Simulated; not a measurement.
# Fe4As4S4, a composed functional: a self-consistent calculation at fixed positions

Program: an electronic-structure code (development build), plane waves with its own PAW datasets. The cell matches entry 2104752 of the Crystallography Open Database, at 0.998 times its volume per atom.

## Input

Lengths are in Å, energies in eV and positions fractional. Keys for the starting density, mixing and convergence are left out.

```yaml
crystal:
  lattice:
    - [5.740373, 0.0, 0.0]
    - [0.0, 5.666861, 0.0]
    - [-2.184533, 0.0, 5.355713]
  atoms:
    - { symbol: Fe, position: [0.272, 0.0, 0.289] }
    - { symbol: Fe, position: [0.728, 0.0, 0.711] }
    - { symbol: Fe, position: [0.275, 0.502, 0.787] }
    - { symbol: Fe, position: [0.725, 0.498, 0.213] }
    - { symbol: As, position: [0.154, 0.371, 0.363] }
    - { symbol: As, position: [0.846, 0.629, 0.637] }
    - { symbol: As, position: [0.155, 0.129, 0.863] }
    - { symbol: As, position: [0.845, 0.871, 0.137] }
    - { symbol: S, position: [0.346, 0.63, 0.175] }
    - { symbol: S, position: [0.654, 0.37, 0.825] }
    - { symbol: S, position: [0.343, 0.869, 0.675] }
    - { symbol: S, position: [0.657, 0.131, 0.325] }
kpoints:
  mp_grid: { grid: [4, 3, 4], shift: [0.0, 0.5, 0.5] }
magnetization:
  spin_polarized: false
scf:
  occupations: { method: fermi_dirac }
  lower_state_search: "off"
hamiltonian:
  pseudopotentials: { kind: paw }
  xc: { exchange: pbe, correlation: pbe }
basis:
  ecutwfc: 420
```

## Result

- Free energy: -40959.8291 eV per cell, -3413.3191 eV per atom (its zero depends on the PAW datasets)
- Energy extrapolated to zero smearing: -40959.7978 eV per cell
- Valence electrons: 148
- k-points at the start of the run: 24
- Spin: not polarised

Electrons near each atom are the smooth valence density's integral over a sphere (radii in Å: Fe 1.40, As 1.40, S 1.32). The spheres may overlap, only waves up to 11 Å⁻¹ are summed, and the values aren't ionic charges.

| Atom | Electrons |
|---|---|
| Fe 1 | 16.39 |
| Fe 2 | 16.39 |
| Fe 3 | 16.43 |
| Fe 4 | 16.43 |
| As 5 | 14.28 |
| As 6 | 14.28 |
| As 7 | 14.28 |
| As 8 | 14.28 |
| S 9 | 5.57 |
| S 10 | 5.57 |
| S 11 | 5.57 |
| S 12 | 5.57 |

Long-wave Fourier components of the smooth valence density, as its integral over the cell times exp(-iG·r), in electrons:

| h k l | d, Å | Re | Im |
|---|---|---|---|
| 0 1 0 | 5.667 | -0.04 | 0.00 |
| 0 0 1 | 5.356 | -0.35 | 0.00 |
| 1 0 0 | 5.315 | 10.7 | 0.00 |
| 1 0 -1 | 4.782 | -0.37 | 0.00 |
| 0 1 1 | 3.892 | 3.71 | 0.00 |
| 0 1 -1 | 3.892 | 4.41 | 0.00 |
| 1 1 0 | 3.877 | -18.1 | 0.00 |
| 1 -1 0 | 3.877 | 19.1 | 0.00 |
| 1 1 -1 | 3.655 | 38.2 | 0.00 |
| 1 -1 -1 | 3.655 | 38.0 | 0.00 |
| 1 0 1 | 3.214 | -0.06 | 0.00 |
| 1 0 -2 | 2.866 | -40.0 | 0.00 |
| 2 0 -1 | 2.847 | 1.06 | 0.00 |
| 0 2 0 | 2.833 | 41.7 | 0.00 |

This state isn't known to be the ground state.
